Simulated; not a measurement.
# Ag2Ge2Ca, r2SCAN with spin-orbit coupling: a self-consistent calculation at fixed positions

Program: an electronic-structure code (development build), plane waves with its own PAW datasets. The cell is strained, with displaced atoms. It was generated, and needn't be a real material.

## Input

Lengths are in Å, energies in eV and positions fractional. Keys for the starting density, mixing and convergence are left out.

```yaml
crystal:
  lattice:
    - [-0.045011, 4.454057, -0.011412]
    - [4.540897, -0.045011, 0.035261]
    - [2.203438, 2.218926, -5.479835]
  atoms:
    - { symbol: Ag, position: [0.784048, 0.25532, 0.479834] }
    - { symbol: Ag, position: [0.247432, 0.738059, 0.508867] }
    - { symbol: Ge, position: [0.458225, 0.442623, 0.195686] }
    - { symbol: Ge, position: [0.630493, 0.591979, 0.771846] }
    - { symbol: Ca, position: [0.026133, 0.992232, 0.971404] }
kpoints:
  mp_grid: { grid: [5, 4, 4], shift: [0.0, 0.0, 0.0] }
magnetization:
  noncollinear: true
  spin_orbit: true
scf:
  occupations: { method: cold, width: 0.2146 }
hamiltonian:
  pseudopotentials: { kind: paw_fr }
  xc: r2scan
basis:
  ecutwfc: 500
```

## Result

- Free energy: -25615.1505 eV per cell, -5123.0301 eV per atom (its zero depends on the PAW datasets)
- Energy extrapolated to zero smearing: -25615.1525 eV per cell
- Valence electrons: 76
- k-points at the start of the run: 42
- Spin: spinor wavefunctions, with every site's spin moment under 0.01 μB

Electrons near each atom are the smooth valence density's integral over a sphere (radii in Å: Ag 1.40, Ge 1.40, Ca 1.40). The spheres may overlap, only waves up to 11 Å⁻¹ are summed, and the values aren't ionic charges.

| Atom | Electrons |
|---|---|
| Ag 1 | 18.04 |
| Ag 2 | 18.08 |
| Ge 3 | 12.97 |
| Ge 4 | 13.02 |
| Ca 5 | 8.30 |

Long-wave Fourier components of the smooth valence density, as its integral over the cell times exp(-iG·r), in electrons:

| h k l | d, Å | Re | Im |
|---|---|---|---|
| 0 0 1 | 5.491 | -19.5 | 0.85 |
| 0 1 0 | 4.219 | -14.9 | 2.52 |
| 0 1 1 | 4.172 | -9.12 | 1.63 |
| 1 0 1 | 4.134 | -9.45 | 2.96 |
| 1 0 0 | 4.120 | -8.32 | 3.85 |
| 1 -1 0 | 3.211 | -0.83 | -1.47 |
| 1 1 1 | 3.148 | -2.26 | -3.82 |
| 0 1 -1 | 2.872 | 13.0 | -1.64 |
| 1 0 2 | 2.835 | 13.3 | 0.35 |
| 0 1 2 | 2.828 | 18.8 | 3.42 |
| 1 0 -1 | 2.821 | 5.17 | -3.17 |
| 1 -1 1 | 2.790 | 34.7 | -2.56 |
| 1 -1 -1 | 2.754 | 30.8 | -6.40 |
| 0 0 2 | 2.746 | 12.0 | 0.16 |

This state isn't known to be the ground state.
